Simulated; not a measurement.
# ZrAs2, PBE0: a self-consistent calculation at fixed positions

Program: an electronic-structure code (development build), plane waves with its own PAW datasets. The cell is a crystal's, with a point defect. It was generated, and needn't be a real material.

## Input

Lengths are in Å, energies in eV and positions fractional. Keys for the starting density, mixing and convergence are left out.

```yaml
crystal:
  lattice:
    - [-2.830941, -0.097649, 2.908412]
    - [2.6594, -0.042242, 2.736871]
    - [0.055407, 5.258897, -0.139891]
  atoms:
    - { symbol: Zr, position: [0.959884, 0.969949, 0.977356] }
    - { symbol: As, position: [0.953676, 0.005307, 0.464381] }
    - { symbol: As, position: [0.517682, 0.425496, 0.971556] }
kpoints:
  mp_grid: { grid: [3, 3, 2], shift: [0, 0, 0] }
magnetization:
  spin_polarized: false
scf:
  occupations: { method: fermi_dirac }
hamiltonian:
  pseudopotentials: { kind: paw }
  xc: pbe0
basis:
  ecutwfc: 420
```

## Result

The hybrid ran on the mesh above. Its free energy and density were then corrected to a 5×5×4 mesh, by adding the change that a PBE run showed between the two meshes.

- Free energy: -13900.5414 eV per cell, -4633.5138 eV per atom (its zero depends on the PAW datasets)
- Valence electrons: 42
- k-points at the start of the run: 10
- Spin: not polarised

Electrons near each atom are the smooth valence density's integral over a sphere (radii in Å: Zr 1.40, As 1.40). The spheres may overlap, only waves up to 11 Å⁻¹ are summed, and the values aren't ionic charges.

| Atom | Electrons |
|---|---|
| Zr 1 | 10.01 |
| As 2 | 13.87 |
| As 3 | 14.08 |

Long-wave Fourier components of the smooth valence density, as its integral over the cell times exp(-iG·r), in electrons:

| h k l | d, Å | Re | Im |
|---|---|---|---|
| 0 0 1 | 5.253 | 9.12 | 0.70 |
| 1 0 0 | 4.053 | 7.09 | 6.69 |
| 0 1 0 | 3.814 | 8.53 | -4.22 |
| 1 0 -1 | 3.289 | -14.3 | 3.13 |
| 1 0 1 | 3.134 | -13.7 | -3.35 |
| 0 1 -1 | 3.118 | -13.7 | -0.11 |
| 0 1 1 | 3.055 | -12.4 | -6.17 |
| 1 1 0 | 2.816 | 23.2 | 8.12 |
| 1 -1 0 | 2.741 | 22.0 | -1.75 |
| 0 0 2 | 2.627 | 21.3 | 8.45 |
| 1 1 -1 | 2.536 | 4.42 | 2.66 |
| 1 -1 -1 | 2.449 | 2.01 | -7.07 |
| 1 1 1 | 2.431 | 3.53 | 2.86 |
| 1 -1 1 | 2.412 | 4.70 | -6.90 |

This state isn't known to be the ground state.
